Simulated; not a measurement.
# C8Sc6Ir2, r2SCAN: a self-consistent calculation at fixed positions

Program: an electronic-structure code (development build), plane waves with its own PAW datasets. The cell is strained, with displaced atoms. It was generated, and needn't be a real material.

## Input

Lengths are in Å, energies in eV and positions fractional. Keys for the starting density, mixing and convergence are left out.

```yaml
crystal:
  lattice:
    - [5.724083, -0.053589, 0.048913]
    - [2.920616, -6.196916, 0.031297]
    - [1.468025, -0.00815, -5.480419]
  atoms:
    - { symbol: C, position: [0.283647, 0.261606, 0.923801] }
    - { symbol: C, position: [0.441928, 0.265334, 0.083255] }
    - { symbol: C, position: [0.719373, 0.74833, 0.068131] }
    - { symbol: C, position: [0.546931, 0.748887, 0.909321] }
    - { symbol: C, position: [0.045885, 0.738864, 0.410944] }
    - { symbol: C, position: [0.223359, 0.742741, 0.573681] }
    - { symbol: C, position: [0.954797, 0.250259, 0.591872] }
    - { symbol: C, position: [0.797787, 0.255818, 0.417142] }
    - { symbol: Sc, position: [0.188886, 0.62782, 0.999971] }
    - { symbol: Sc, position: [0.810478, 0.375646, 0.003163] }
    - { symbol: Sc, position: [0.298596, 0.384576, 0.501396] }
    - { symbol: Sc, position: [0.674468, 0.628807, 0.503547] }
    - { symbol: Sc, position: [0.769256, 0.012772, 0.755587] }
    - { symbol: Sc, position: [0.238657, 0.000309, 0.241504] }
    - { symbol: Ir, position: [0.250952, 0.00792, 0.745734] }
    - { symbol: Ir, position: [0.727306, 0.995401, 0.269584] }
kpoints:
  mp_grid: { grid: [4, 3, 4], shift: [0.0, 0.5, 0.5] }
magnetization:
  spin_polarized: false
scf:
  occupations: { method: fermi_dirac }
  lower_state_search: "off"
hamiltonian:
  pseudopotentials: { kind: paw }
  xc: r2scan
basis:
  ecutwfc: 500
```

## Result

- Free energy: -38763.8043 eV per cell, -2422.7378 eV per atom (its zero depends on the PAW datasets)
- Energy extrapolated to zero smearing: -38763.7432 eV per cell
- Valence electrons: 132
- k-points at the start of the run: 24
- Spin: not polarised

Electrons near each atom are the smooth valence density's integral over a sphere (radii in Å: C 1.06, Sc 1.40, Ir 1.40). The spheres may overlap, only waves up to 11 Å⁻¹ are summed, and the values aren't ionic charges.

| Atom | Electrons |
|---|---|
| C 1 | 4.12 |
| C 2 | 4.11 |
| C 3 | 4.04 |
| C 4 | 4.05 |
| C 5 | 4.00 |
| C 6 | 3.99 |
| C 7 | 4.14 |
| C 8 | 4.04 |
| Sc 9 | 9.76 |
| Sc 10 | 9.72 |
| Sc 11 | 9.73 |
| Sc 12 | 9.76 |
| Sc 13 | 9.82 |
| Sc 14 | 9.81 |
| Ir 15 | 16.37 |
| Ir 16 | 16.27 |

Long-wave Fourier components of the smooth valence density, as its integral over the cell times exp(-iG·r), in electrons:

| h k l | d, Å | Re | Im |
|---|---|---|---|
| 0 1 0 | 6.169 | 20.5 | -0.34 |
| 0 0 1 | 5.493 | -1.15 | 0.38 |
| 1 1 0 | 5.091 | -0.48 | -0.74 |
| 1 0 0 | 5.020 | -0.15 | -1.04 |
| 1 1 1 | 4.251 | 13.9 | 1.57 |
| 1 0 1 | 4.214 | 13.3 | 0.82 |
| 0 1 -1 | 4.106 | -2.32 | -0.64 |
| 0 1 1 | 4.098 | 0.31 | -0.37 |
| 1 1 -1 | 3.368 | -12.6 | -2.45 |
| 1 0 -1 | 3.345 | -10.8 | -2.06 |
| 1 2 0 | 3.333 | -1.41 | -0.81 |
| 1 -1 0 | 3.273 | 0.12 | 2.08 |
| 0 2 0 | 3.085 | 14.5 | -1.22 |
| 1 2 1 | 3.058 | -8.53 | 1.95 |

This state isn't known to be the ground state.
